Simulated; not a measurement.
# Cs4DyAs2, PBE: a self-consistent calculation at fixed positions

Program: an electronic-structure code (development build), plane waves with its own PAW datasets. The cell is a known structure type with other elements put in, at an estimated volume. It was generated, and needn't be a real material.

## Input

Lengths are in Å, energies in eV and positions fractional. Keys for the starting density, mixing and convergence are left out.

```yaml
crystal:
  lattice:
    - [6.15895889, 0.0, 0.0]
    - [3.07905131, 5.33455625, 0.0]
    - [3.07934036, 1.77818575, 9.58742684]
  atoms:
    - { symbol: Cs, position: [0.7912, 0.7912, 0.6264] }
    - { symbol: Cs, position: [0.2088, 0.2088, 0.3736] }
    - { symbol: Cs, position: [0.61521, 0.61521, 0.15437] }
    - { symbol: Cs, position: [0.38479, 0.38479, 0.84563] }
    - { symbol: Dy, position: [0.0, 0.0, 0.0] }
    - { symbol: As, position: [0.91465, 0.91465, 0.25605] }
    - { symbol: As, position: [0.08535, 0.08535, 0.74395] }
kpoints:
  mp_grid: { grid: [4, 4, 2], shift: [0.5, 0.5, 0.5] }
magnetization:
  spin_polarized: true
scf:
  occupations: { method: fermi_dirac }
hamiltonian:
  pseudopotentials: { kind: paw }
  xc: pbe
basis:
  ecutwfc: 420
```

## Result

- Free energy: -43001.8130 eV per cell, -6143.1161 eV per atom (its zero depends on the PAW datasets)
- Energy extrapolated to zero smearing: -43001.7356 eV per cell
- Valence electrons: 86
- k-points at the start of the run: 16
- Spin: collinear
- Total spin moment of the cell: about 5.9 μB

Electrons near each atom are the smooth valence density's integral over a sphere (radii in Å: Cs 1.40, Dy 1.40, As 1.40). The spheres may overlap, only waves up to 11 Å⁻¹ are summed, and the values aren't ionic charges. The spin moments are the program's own, from other spheres that don't overlap.

| Atom | Electrons | Spin moment, μB |
|---|---|---|
| Cs 1 | 6.70 | 0.01 |
| Cs 2 | 6.70 | 0.01 |
| Cs 3 | 6.70 | 0.05 |
| Cs 4 | 6.70 | 0.05 |
| Dy 5 | 18.10 | 4.68 |
| As 6 | 14.14 | 0.05 |
| As 7 | 14.14 | 0.05 |

Long-wave Fourier components of the smooth valence density, as its integral over the cell times exp(-iG·r), in electrons:

| h k l | d, Å | Re | Im |
|---|---|---|---|
| 0 0 1 | 9.587 | 15.6 | 0.00 |
| 0 1 0 | 5.245 | 33.6 | 0.00 |
| 1 0 0 | 5.245 | 33.7 | 0.00 |
| 1 1 1 | 5.244 | 33.6 | 0.00 |
| 0 1 1 | 5.002 | 20.2 | 0.00 |
| 1 0 1 | 5.001 | 20.2 | 0.00 |
| 1 1 0 | 5.001 | 20.2 | 0.00 |
| 0 0 2 | 4.794 | -14.1 | 0.00 |
| 0 1 -1 | 4.284 | -2.64 | 0.00 |
| 1 0 -1 | 4.284 | -2.64 | 0.00 |
| 1 1 2 | 4.284 | -2.64 | 0.00 |
| 0 1 2 | 3.912 | 10.4 | 0.00 |
| 1 0 2 | 3.911 | 10.4 | 0.00 |
| 1 1 -1 | 3.911 | 10.4 | 0.00 |

This state isn't known to be the ground state. An open f shell has many self-consistent states, and a run often ends in a higher one.
